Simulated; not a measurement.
# Bi4O8Br4Sr4, r2SCAN: a self-consistent calculation at fixed positions

Program: an electronic-structure code (development build), plane waves with its own PAW datasets. The cell is strained, with displaced atoms. It was generated, and needn't be a real material.

## Input

Lengths are in Å, energies in eV and positions fractional. Keys for the starting density, mixing and convergence are left out.

```yaml
crystal:
  lattice:
    - [5.659117, -0.080208, -0.07022]
    - [2.918732, -6.471212, -0.131938]
    - [0.137478, -0.170514, -11.242143]
  atoms:
    - { symbol: Bi, position: [0.084146, 0.840501, 0.372906] }
    - { symbol: Bi, position: [0.087309, 0.845501, 0.872886] }
    - { symbol: Bi, position: [0.917009, 0.163005, 0.126992] }
    - { symbol: Bi, position: [0.934248, 0.154689, 0.627279] }
    - { symbol: O, position: [0.247108, 0.999292, 0.002708] }
    - { symbol: O, position: [0.246545, 0.998489, 0.499777] }
    - { symbol: O, position: [0.753994, 0.008242, 0.248148] }
    - { symbol: O, position: [0.762348, 0.001282, 0.750347] }
    - { symbol: O, position: [0.749346, 0.992051, 0.999262] }
    - { symbol: O, position: [0.769589, 0.984916, 0.502185] }
    - { symbol: O, position: [0.242124, 0.003254, 0.239116] }
    - { symbol: O, position: [0.251966, 0.997469, 0.744498] }
    - { symbol: Br, position: [0.741117, 0.507535, 0.374916] }
    - { symbol: Br, position: [0.741721, 0.508571, 0.880048] }
    - { symbol: Br, position: [0.25975, 0.490358, 0.126125] }
    - { symbol: Br, position: [0.257352, 0.492639, 0.623147] }
    - { symbol: Sr, position: [0.390776, 0.214606, 0.379388] }
    - { symbol: Sr, position: [0.382569, 0.207715, 0.87312] }
    - { symbol: Sr, position: [0.607148, 0.789213, 0.124866] }
    - { symbol: Sr, position: [0.612113, 0.790113, 0.625751] }
kpoints:
  mp_grid: { grid: [4, 3, 2], shift: [0.0, 0.5, 0.5] }
magnetization:
  spin_polarized: false
scf:
  occupations: { method: cold, width: 0.0138 }
  lower_state_search: "off"
hamiltonian:
  pseudopotentials: { kind: paw }
  xc: r2scan
basis:
  ecutwfc: 500
```

## Result

- Free energy: -79605.9465 eV per cell, -3980.2973 eV per atom (its zero depends on the PAW datasets)
- Energy extrapolated to zero smearing: -79605.9465 eV per cell
- Valence electrons: 176
- k-points at the start of the run: 12
- Spin: not polarised

Electrons near each atom are the smooth valence density's integral over a sphere (radii in Å: Bi 1.40, O 0.95, Br 1.40, Sr 1.40). The spheres may overlap, only waves up to 11 Å⁻¹ are summed, and the values aren't ionic charges.

| Atom | Electrons |
|---|---|
| Bi 1 | 12.74 |
| Bi 2 | 12.77 |
| Bi 3 | 12.82 |
| Bi 4 | 12.83 |
| O 5 | 5.72 |
| O 6 | 5.72 |
| O 7 | 5.72 |
| O 8 | 5.73 |
| O 9 | 5.69 |
| O 10 | 5.71 |
| O 11 | 5.73 |
| O 12 | 5.77 |
| Br 13 | 6.13 |
| Br 14 | 6.13 |
| Br 15 | 6.13 |
| Br 16 | 6.13 |
| Sr 17 | 8.08 |
| Sr 18 | 8.11 |
| Sr 19 | 8.15 |
| Sr 20 | 8.14 |

Long-wave Fourier components of the smooth valence density, as the integral over the cell of the density times exp(-iG·r), in electrons:

| h k l | d, Å | Re | Im |
|---|---|---|---|
| 0 0 1 | 11.236 | 0.18 | 0.07 |
| 0 1 0 | 6.427 | 58.1 | 0.36 |
| 0 1 1 | 5.652 | -0.22 | 0.71 |
| 0 0 2 | 5.618 | -0.55 | -1.64 |
| 0 1 -1 | 5.509 | 0.76 | -1.53 |
| 1 1 0 | 5.230 | 18.3 | -1.92 |
| 1 0 0 | 5.125 | 18.4 | -1.68 |
| 1 1 1 | 4.805 | 0.49 | -1.66 |
| 1 1 -1 | 4.681 | -0.78 | -0.20 |
| 1 0 1 | 4.681 | -0.07 | 1.01 |
| 1 0 -1 | 4.646 | -1.90 | 0.12 |
| 0 1 2 | 4.293 | -11.7 | -0.34 |
| 0 1 -2 | 4.169 | 9.98 | 2.26 |
| 1 1 2 | 3.895 | -18.5 | 0.59 |

This state isn't known to be the ground state.
